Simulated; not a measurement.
# AuIn3, LDA: a self-consistent calculation at fixed positions

Program: an electronic-structure code (development build), plane waves with its own PAW datasets. The cell is a known structure type with other elements put in, at an estimated volume. It was generated, and needn't be a real material.

## Input

Lengths are in Å, energies in eV and positions fractional. Keys for the starting density, mixing and convergence are left out.

```yaml
crystal:
  lattice:
    - [4.840706, 0.0, 0.0]
    - [0.0, 4.840706, 0.0]
    - [0.0, 0.0, 4.840706]
  atoms:
    - { symbol: Au, position: [0.0, 0.0, 0.0] }
    - { symbol: In, position: [0.0, 0.5, 0.5] }
    - { symbol: In, position: [0.5, 0.0, 0.5] }
    - { symbol: In, position: [0.5, 0.5, 0.0] }
kpoints:
  mp_grid: { grid: [4, 4, 4], shift: [0.0, 0.0, 0.0] }
magnetization:
  spin_polarized: false
scf:
  occupations: { method: cold, width: 0.035 }
  lower_state_search: "off"
hamiltonian:
  pseudopotentials: { kind: paw }
  xc: lda
basis:
  ecutwfc: 420
```

## Result

- Free energy: -29235.5686 eV per cell, -7308.8922 eV per atom (its zero depends on the PAW datasets)
- Energy extrapolated to zero smearing: -29235.5680 eV per cell
- Valence electrons: 58
- k-points at the start of the run: 10
- Spin: not polarised

Electrons near each atom are the smooth valence density's integral over a sphere (radii in Å: Au 1.40, In 1.40). The spheres may overlap, only waves up to 11 Å⁻¹ are summed, and the values aren't ionic charges.

| Atom | Electrons |
|---|---|
| Au 1 | 17.64 |
| In 2 | 11.30 |
| In 3 | 11.30 |
| In 4 | 11.30 |

Long-wave Fourier components of the smooth valence density, as its integral over the cell times exp(-iG·r), in electrons:

| h k l | d, Å | Re | Im |
|---|---|---|---|
| 0 0 1 | 4.841 | 5.48 | 0.00 |
| 0 1 0 | 4.841 | 5.48 | 0.00 |
| 1 0 0 | 4.841 | 5.48 | 0.00 |
| 0 1 1 | 3.423 | 4.66 | 0.00 |
| 0 1 -1 | 3.423 | 4.66 | 0.00 |
| 1 0 1 | 3.423 | 4.66 | 0.00 |
| 1 0 -1 | 3.423 | 4.66 | 0.00 |
| 1 1 0 | 3.423 | 4.66 | 0.00 |
| 1 -1 0 | 3.423 | 4.66 | 0.00 |
| 1 1 1 | 2.795 | 32.1 | 0.00 |
| 1 1 -1 | 2.795 | 32.1 | 0.00 |
| 1 -1 1 | 2.795 | 32.1 | 0.00 |
| 1 -1 -1 | 2.795 | 32.1 | 0.00 |
| 0 0 2 | 2.420 | 27.5 | 0.00 |

This state isn't known to be the ground state.
